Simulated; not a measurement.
# O4IBi2, a composed functional: a self-consistent calculation at fixed positions

Program: an electronic-structure code (development build), plane waves with its own PAW datasets. The cell is a crystal's, with a point defect. It was generated, and needn't be a real material.

## Input

Lengths are in Å, energies in eV and positions fractional. Keys for the starting density, mixing and convergence are left out.

```yaml
crystal:
  lattice:
    - [3.774095, 0.003968, 7.7e-05]
    - [0.003968, 3.767399, -0.000634]
    - [0.000187, -0.001535, 9.137991]
  atoms:
    - { symbol: O, position: [0.537064, 0.986098, 0.829545] }
    - { symbol: O, position: [0.972181, 0.501837, 0.8485] }
    - { symbol: O, position: [0.480578, 0.986599, 0.143402] }
    - { symbol: O, position: [0.989756, 0.51386, 0.148033] }
    - { symbol: I, position: [0.011691, 0.988718, 0.505347] }
    - { symbol: Bi, position: [0.510173, 0.498845, 0.743592] }
    - { symbol: Bi, position: [0.504308, 0.475222, 0.266808] }
kpoints:
  mp_grid: { grid: [5, 5, 2], shift: [0.5, 0.0, 0.5] }
magnetization:
  spin_polarized: false
scf:
  occupations: { method: fermi_dirac }
  lower_state_search: "off"
hamiltonian:
  pseudopotentials: { kind: paw }
  xc: { exchange: r2scan, correlation: pbe }
basis:
  ecutwfc: 500
```

## Result

- Free energy: -34611.1214 eV per cell, -4944.4459 eV per atom (its zero depends on the PAW datasets)
- Energy extrapolated to zero smearing: -34611.0345 eV per cell
- Valence electrons: 71
- k-points at the start of the run: 25
- Spin: not polarised

Electrons near each atom are the smooth valence density's integral over a sphere (radii in Å: O 0.95, I 1.40, Bi 1.40). The spheres may overlap, only waves up to 11 Å⁻¹ are summed, and the values aren't ionic charges.

| Atom | Electrons |
|---|---|
| O 1 | 5.66 |
| O 2 | 5.60 |
| O 3 | 5.49 |
| O 4 | 5.50 |
| I 5 | 15.14 |
| Bi 6 | 13.05 |
| Bi 7 | 12.78 |

Long-wave Fourier components of the smooth valence density, as its integral over the cell times exp(-iG·r), in electrons:

| h k l | d, Å | Re | Im |
|---|---|---|---|
| 0 0 1 | 9.138 | -4.44 | 1.22 |
| 0 0 2 | 4.569 | -15.3 | -0.24 |
| 1 0 0 | 3.774 | -6.85 | 1.71 |
| 0 1 0 | 3.767 | -6.82 | 0.65 |
| 1 0 1 | 3.488 | -11.6 | 1.68 |
| 1 0 -1 | 3.488 | -7.21 | 1.61 |
| 0 1 -1 | 3.483 | -9.08 | -0.57 |
| 0 1 1 | 3.483 | -11.3 | 0.75 |
| 0 0 3 | 3.046 | -23.5 | -1.84 |
| 1 0 2 | 2.910 | 23.5 | -3.23 |
| 1 0 -2 | 2.910 | 27.2 | -1.05 |
| 0 1 -2 | 2.907 | 23.3 | 3.59 |
| 0 1 2 | 2.906 | 24.6 | -0.65 |
| 1 1 0 | 2.669 | 6.56 | -0.33 |

This state isn't known to be the ground state.
